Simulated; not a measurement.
# Pd, PBE: a self-consistent calculation at fixed positions

Program: an electronic-structure code (development build), plane waves with its own PAW datasets. The system is an isolated atom, molecule or cluster in a periodic box.

## Input

Lengths are in Å, energies in eV and positions fractional. Keys for the starting density, mixing and convergence are left out.

```yaml
crystal:
  lattice:
    - [8.52191, 0.0, 0.0]
    - [0.0, 10.401377, 0.0]
    - [0.0, 0.0, 10.174768]
  atoms:
    - { symbol: Pd, position: [0.711747, 0.651425, 0.152868] }
kpoints:
  mp_grid: { grid: [1, 1, 1], shift: [0.0, 0.0, 0.0] }
magnetization:
  spin_polarized: false
scf:
  occupations: { method: gaussian, width: 0.0704 }
  lower_state_search: "off"
hamiltonian:
  pseudopotentials: { kind: paw }
  xc: pbe
basis:
  ecutwfc: 420
```

## Result

- Free energy: -6969.1389 eV per cell, -6969.1389 eV per atom (its zero depends on the PAW datasets)
- Energy extrapolated to zero smearing: -6969.1389 eV per cell
- Valence electrons: 18
- k-points at the start of the run: 1
- Spin: not polarised

Electrons near each atom are the smooth valence density's integral over a sphere (radii in Å: Pd 1.40). The spheres may overlap, only waves up to 11 Å⁻¹ are summed, and the values aren't ionic charges.

| Atom | Electrons |
|---|---|
| Pd 1 | 17.00 |

Long-wave Fourier components of the smooth valence density, as its integral over the cell times exp(-iG·r), in electrons:

| h k l | d, Å | Re | Im |
|---|---|---|---|
| 0 1 0 | 10.401 | -10.0 | 14.1 |
| 0 0 1 | 10.175 | 9.90 | -14.2 |
| 1 0 0 | 8.522 | -4.04 | 16.5 |
| 0 1 1 | 7.273 | 5.57 | 15.7 |
| 0 1 -1 | 7.273 | -16.6 | -0.15 |
| 1 1 0 | 6.592 | -10.7 | -12.4 |
| 1 -1 0 | 6.592 | 15.2 | -6.05 |
| 1 0 1 | 6.533 | 10.8 | 12.3 |
| 1 0 -1 | 6.533 | -15.2 | 5.91 |
| 1 1 1 | 5.532 | -15.7 | 1.58 |
| 1 1 -1 | 5.532 | 3.89 | -15.3 |
| 1 -1 1 | 5.532 | 3.61 | -15.3 |
| 1 -1 -1 | 5.532 | 13.2 | 8.64 |
| 0 2 0 | 5.201 | -5.05 | -14.6 |

This state isn't known to be the ground state.
